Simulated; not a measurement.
# Se6Cr2Ag4, PBE: a self-consistent calculation at fixed positions

Program: an electronic-structure code (development build), plane waves with its own PAW datasets. The cell is a known structure type with other elements put in, at an estimated volume. It was generated, and needn't be a real material.

## Input

Lengths are in Å, energies in eV and positions fractional. Keys for the starting density, mixing and convergence are left out.

```yaml
crystal:
  lattice:
    - [3.469895, 6.001121, 0.0]
    - [3.469895, -6.001121, 0.0]
    - [2.274014, 0.0, -6.533762]
  atoms:
    - { symbol: Se, position: [0.762, 0.244, 0.014] }
    - { symbol: Se, position: [0.244, 0.762, 0.514] }
    - { symbol: Cr, position: [0.454, 0.272, 0.893] }
    - { symbol: Cr, position: [0.272, 0.454, 0.393] }
    - { symbol: Se, position: [0.052, 0.896, 0.015] }
    - { symbol: Se, position: [0.896, 0.052, 0.515] }
    - { symbol: Ag, position: [0.788, 0.952, 0.884] }
    - { symbol: Ag, position: [0.952, 0.788, 0.384] }
    - { symbol: Ag, position: [0.628, 0.114, 0.384] }
    - { symbol: Ag, position: [0.114, 0.628, 0.884] }
    - { symbol: Se, position: [0.409, 0.591, 0.0] }
    - { symbol: Se, position: [0.591, 0.409, 0.5] }
kpoints:
  mp_grid: { grid: [3, 3, 3], shift: [0.0, 0.0, 0.0] }
magnetization:
  spin_polarized: false
scf:
  occupations: { method: gaussian, width: 0.0229 }
  lower_state_search: "off"
hamiltonian:
  pseudopotentials: { kind: paw }
  xc: pbe
basis:
  ecutwfc: 420
```

## Result

- Free energy: -69928.3300 eV per cell, -5827.3608 eV per atom (its zero depends on the PAW datasets)
- Energy extrapolated to zero smearing: -69928.3276 eV per cell
- Valence electrons: 200
- k-points at the start of the run: 10
- Spin: not polarised

Electrons near each atom are the smooth valence density's integral over a sphere (radii in Å: Se 1.40, Cr 1.40, Ag 1.40). The spheres may overlap, only waves up to 11 Å⁻¹ are summed, and the values aren't ionic charges.

| Atom | Electrons |
|---|---|
| Se 1 | 15.24 |
| Se 2 | 15.24 |
| Cr 3 | 13.02 |
| Cr 4 | 13.02 |
| Se 5 | 15.31 |
| Se 6 | 15.31 |
| Ag 7 | 18.44 |
| Ag 8 | 18.44 |
| Ag 9 | 18.41 |
| Ag 10 | 18.41 |
| Se 11 | 15.13 |
| Se 12 | 15.13 |

Long-wave Fourier components of the smooth valence density, as its integral over the cell times exp(-iG·r), in electrons:

| h k l | d, Å | Re | Im |
|---|---|---|---|
| 1 -1 0 | 6.001 | -6.70 | 0.00 |
| 0 1 0 | 5.752 | 10.0 | 10.7 |
| 1 0 0 | 5.752 | 10.0 | 10.7 |
| 0 1 1 | 5.110 | -7.42 | 0.59 |
| 1 0 1 | 5.110 | 7.42 | -0.59 |
| 1 -1 1 | 4.420 | -4.83 | 6.77 |
| 1 -1 -1 | 4.420 | 4.83 | 6.77 |
| 0 1 -1 | 3.807 | -0.23 | 3.39 |
| 1 0 -1 | 3.807 | 0.23 | -3.39 |
| 1 -2 0 | 3.415 | 1.63 | -0.53 |
| 2 -1 0 | 3.415 | 1.63 | 0.53 |
| 1 1 0 | 3.277 | 61.7 | 79.3 |
| 0 1 2 | 3.275 | -3.81 | 4.57 |
| 1 0 2 | 3.275 | -3.81 | 4.57 |

This state isn't known to be the ground state.
